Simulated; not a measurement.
# Na4O8Co2Ge2C, r2SCAN +U: a self-consistent calculation at fixed positions

Program: an electronic-structure code (development build), plane waves with its own PAW datasets. The cell is a crystal's, with a point defect. It was generated, and needn't be a real material.

## Input

Lengths are in Å, energies in eV and positions fractional. Keys for the starting density, mixing and convergence are left out.

```yaml
crystal:
  lattice:
    - [5.420477, 0.017041, 0.003128]
    - [0.02192, 7.237839, -0.013466]
    - [0.003292, -0.010517, 5.673282]
  atoms:
    - { symbol: Na, position: [0.499355, 0.244527, 0.319163] }
    - { symbol: Na, position: [0.000946, 0.748156, 0.68415] }
    - { symbol: O, position: [0.913479, 0.214834, 0.413849] }
    - { symbol: O, position: [0.449966, 0.720728, 0.614272] }
    - { symbol: O, position: [0.425491, 0.556781, 0.145907] }
    - { symbol: O, position: [0.908642, 0.049237, 0.851177] }
    - { symbol: O, position: [0.3635, 0.944483, 0.203675] }
    - { symbol: O, position: [0.866367, 0.461409, 0.795051] }
    - { symbol: Na, position: [0.98492, 0.493445, 0.185497] }
    - { symbol: Na, position: [0.479428, 0.993549, 0.823421] }
    - { symbol: Co, position: [0.028588, 0.982377, 0.170325], spin: 3.0 }
    - { symbol: Co, position: [0.498918, 0.504383, 0.807189], spin: 3.0 }
    - { symbol: O, position: [0.816059, 0.767965, 0.300888] }
    - { symbol: O, position: [0.352402, 0.303679, 0.696283] }
    - { symbol: Ge, position: [0.999925, 0.254654, 0.677763] }
    - { symbol: Ge, position: [0.494951, 0.745817, 0.316889] }
    - { symbol: C, position: [0.199235, 0.474907, 0.607491] }
kpoints:
  mp_grid: { grid: [4, 3, 3], shift: [0.0, 0.5, 0.5] }
magnetization:
  spin_polarized: true
scf:
  occupations: { method: methfessel_paxton, width: 0.2352 }
hamiltonian:
  pseudopotentials: { kind: paw }
  xc: r2scan
  hubbard:
    sites: [{ species: Co, l: d, u_eff: 5.4 }]
    projectors: all-electron-ortho-atomic
total_charge: 1
basis:
  ecutwfc: 500
```

## Result

- Free energy: -29626.3198 eV per cell, -1742.7247 eV per atom (its zero depends on the PAW datasets)
- Energy extrapolated to zero smearing: -29626.3198 eV per cell
- Valence electrons: 149
- k-points at the start of the run: 19
- Spin: collinear
- Total spin moment of the cell: about 5.0 μB

Electrons near each atom are the smooth valence density's integral over a sphere (radii in Å: Na 1.40, O 0.95, Co 1.39, Ge 1.40, C 1.06). The spheres may overlap, only waves up to 11 Å⁻¹ are summed, and the values aren't ionic charges. The spin moments are the program's own, from other spheres that don't overlap.

| Atom | Electrons | Spin moment, μB |
|---|---|---|
| Na 1 | 8.31 | 0.00 |
| Na 2 | 8.39 | 0.00 |
| O 3 | 5.87 | -0.01 |
| O 4 | 5.80 | -0.03 |
| O 5 | 5.79 | 0.02 |
| O 6 | 5.68 | 0.03 |
| O 7 | 5.85 | 0.03 |
| O 8 | 5.72 | -0.01 |
| Na 9 | 8.38 | 0.00 |
| Na 10 | 8.35 | 0.00 |
| Co 11 | 16.45 | 2.49 |
| Co 12 | 17.21 | 2.30 |
| O 13 | 5.77 | 0.02 |
| O 14 | 5.82 | -0.03 |
| Ge 15 | 15.12 | 0.00 |
| Ge 16 | 15.33 | 0.00 |
| C 17 | 3.65 | -0.28 |

Long-wave Fourier components of the smooth valence density, as its integral over the cell times exp(-iG·r), in electrons:

| h k l | d, Å | Re | Im |
|---|---|---|---|
| 0 1 0 | 7.238 | -5.26 | 3.07 |
| 0 0 1 | 5.673 | -2.87 | 3.21 |
| 1 0 0 | 5.420 | -0.82 | -4.16 |
| 0 1 -1 | 4.473 | -11.9 | 22.2 |
| 0 1 1 | 4.457 | 21.5 | -17.0 |
| 1 1 0 | 4.351 | 17.0 | -17.3 |
| 1 -1 0 | 4.326 | 17.2 | 15.3 |
| 1 0 1 | 3.921 | 0.27 | -1.65 |
| 1 0 -1 | 3.917 | 0.34 | 1.12 |
| 0 2 0 | 3.619 | 6.65 | 3.10 |
| 1 1 -1 | 3.455 | 11.6 | 1.75 |
| 1 1 1 | 3.451 | 5.09 | 2.89 |
| 1 -1 1 | 3.445 | 0.18 | -9.24 |
| 1 -1 -1 | 3.435 | 11.3 | -11.9 |

This state isn't known to be the ground state.
